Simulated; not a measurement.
# MnCo, PBE with spin-orbit coupling: a self-consistent calculation at fixed positions

Program: an electronic-structure code (development build), plane waves with its own PAW datasets. The cell is a known structure type with other elements put in, at an estimated volume, with no exact symmetry. It was generated, and needn't be a real material.

## Input

Lengths are in Å, energies in eV and positions fractional. Keys for the starting density, mixing and convergence are left out.

```yaml
crystal:
  lattice:
    - [2.93744784, -0.03883497, -0.18381765]
    - [0.06838286, 2.95302985, 0.15725249]
    - [-0.00628416, 0.01329283, 2.86532439]
  atoms:
    - { symbol: Mn, position: [0.017239324, 0.997767683, 0.993589088], spin: 3.1, spin_axis: [0.0, 0.0, 1.0] }
    - { symbol: Co, position: [0.553689722, 0.510141647, 0.482301958], spin: 2.07, spin_axis: [1.0, 0.0, 0.0] }
kpoints:
  mp_grid: { grid: [6, 6, 6], shift: [0.5, 0.5, 0.0] }
magnetization:
  noncollinear: true
  spin_orbit: true
scf:
  occupations: { method: fermi_dirac, width: 0.0498 }
hamiltonian:
  pseudopotentials: { kind: paw_fr }
  xc: pbe
basis:
  ecutwfc: 420
```

## Result

The moments were held by a constraint that the input above leaves out: spin_locking {"lock_directions": true}.

- Free energy: -9025.0062 eV per cell, -4512.5031 eV per atom (its zero depends on the PAW datasets)
- Energy extrapolated to zero smearing: -9024.9989 eV per cell
- Valence electrons: 32
- k-points at the start of the run: 216
- Spin: spinor wavefunctions
- Total spin moment of the cell: about (1.1, 0.0, 3.3) μB

Electrons near each atom are the smooth valence density's integral over a sphere (radii in Å: Mn 1.40, Co 1.39). The spheres may overlap, only waves up to 11 Å⁻¹ are summed, and the values aren't ionic charges. The spin moments are the program's own, under a smooth weight round each atom that overlaps its neighbours', so an atom can show some of a neighbour's spin and they needn't add up to the total.

| Atom | Electrons | Spin moment (x, y, z), μB |
|---|---|---|
| Mn 1 | 14.63 | 0.00, 0.00, 3.00 |
| Co 2 | 16.82 | 1.12, 0.00, 0.10 |

Long-wave Fourier components of the smooth valence density, as its integral over the cell times exp(-iG·r), in electrons:

| h k l | d, Å | Re | Im |
|---|---|---|---|
| 0 1 0 | 2.953 | -2.20 | 0.95 |
| 1 0 0 | 2.937 | -1.57 | 3.03 |
| 0 0 1 | 2.854 | -2.14 | -0.96 |
| 1 0 -1 | 2.117 | 16.8 | -5.50 |
| 0 1 1 | 2.115 | 17.8 | 0.90 |
| 1 1 0 | 2.093 | 16.9 | -4.60 |
| 1 -1 0 | 2.072 | 17.1 | -3.59 |
| 0 1 -1 | 1.995 | 16.8 | -1.85 |
| 1 0 1 | 1.983 | 16.6 | -2.62 |
| 1 -1 -1 | 1.750 | -1.42 | 2.11 |
| 1 1 -1 | 1.692 | -0.94 | 3.14 |
| 1 1 1 | 1.684 | -1.60 | 1.97 |
| 1 -1 1 | 1.611 | -1.81 | 0.76 |
| 0 2 0 | 1.476 | 12.0 | -0.74 |
